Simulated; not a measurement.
# Si2Al4O8, BLYP: a self-consistent calculation at fixed positions

Program: an electronic-structure code (development build), plane waves with its own PAW datasets. The cell is a known structure type with other elements put in, at an estimated volume. It was generated, and needn't be a real material.

## Input

Lengths are in Å, energies in eV and positions fractional. Keys for the starting density, mixing and convergence are left out.

```yaml
crystal:
  lattice:
    - [0.0, 4.109227, 4.109227]
    - [4.109227, 0.0, 4.109227]
    - [4.109227, 4.109227, 0.0]
  atoms:
    - { symbol: Si, position: [0.0, 0.0, 0.0] }
    - { symbol: Si, position: [0.25, 0.25, 0.25] }
    - { symbol: Al, position: [0.625, 0.625, 0.625] }
    - { symbol: Al, position: [0.125, 0.625, 0.625] }
    - { symbol: Al, position: [0.625, 0.625, 0.125] }
    - { symbol: Al, position: [0.625, 0.125, 0.625] }
    - { symbol: O, position: [0.3855, 0.3855, 0.3855] }
    - { symbol: O, position: [0.4065, 0.8645, 0.8645] }
    - { symbol: O, position: [0.3855, 0.3855, 0.8435] }
    - { symbol: O, position: [0.8645, 0.4065, 0.8645] }
    - { symbol: O, position: [0.8435, 0.3855, 0.3855] }
    - { symbol: O, position: [0.8645, 0.8645, 0.8645] }
    - { symbol: O, position: [0.3855, 0.8435, 0.3855] }
    - { symbol: O, position: [0.8645, 0.8645, 0.4065] }
kpoints:
  mp_grid: { grid: [4, 4, 4], shift: [0.0, 0.0, 0.0] }
magnetization:
  spin_polarized: false
scf:
  occupations: { method: methfessel_paxton, width: 0.0153 }
  lower_state_search: "off"
hamiltonian:
  pseudopotentials: { kind: paw }
  xc: blyp
basis:
  ecutwfc: 420
```

## Result

- Free energy: -8006.7385 eV per cell, -571.9099 eV per atom (its zero depends on the PAW datasets)
- Energy extrapolated to zero smearing: -8006.7385 eV per cell
- Valence electrons: 68
- k-points at the start of the run: 8
- Spin: not polarised

Electrons near each atom are the smooth valence density's integral over a sphere (radii in Å: Si 1.40, Al 1.40, O 0.95). The spheres may overlap, only waves up to 11 Å⁻¹ are summed, and the values aren't ionic charges.

| Atom | Electrons |
|---|---|
| Si 1 | 3.94 |
| Si 2 | 3.94 |
| Al 3 | 3.28 |
| Al 4 | 3.28 |
| Al 5 | 3.28 |
| Al 6 | 3.28 |
| O 7 | 5.86 |
| O 8 | 5.86 |
| O 9 | 5.86 |
| O 10 | 5.86 |
| O 11 | 5.86 |
| O 12 | 5.86 |
| O 13 | 5.86 |
| O 14 | 5.86 |

Long-wave Fourier components of the smooth valence density, as its integral over the cell times exp(-iG·r), in electrons:

| h k l | d, Å | Re | Im |
|---|---|---|---|
| 0 0 1 | 4.745 | -2.76 | 2.76 |
| 0 1 0 | 4.745 | -2.76 | 2.76 |
| 1 0 0 | 4.745 | -2.76 | 2.76 |
| 1 1 1 | 4.745 | -2.76 | -2.76 |
| 0 1 -1 | 2.906 | 2.56 | 0.00 |
| 1 0 -1 | 2.906 | 2.56 | 0.00 |
| 1 1 2 | 2.906 | 2.56 | 0.00 |
| 1 2 1 | 2.906 | 2.56 | 0.00 |
| 1 -1 0 | 2.906 | 2.56 | 0.00 |
| 2 1 1 | 2.906 | 2.56 | 0.00 |
| 0 1 2 | 2.478 | -0.05 | -0.05 |
| 0 2 1 | 2.478 | -0.05 | -0.05 |
| 1 0 2 | 2.478 | -0.05 | -0.05 |
| 1 1 -1 | 2.478 | -0.05 | 0.05 |

This state isn't known to be the ground state.
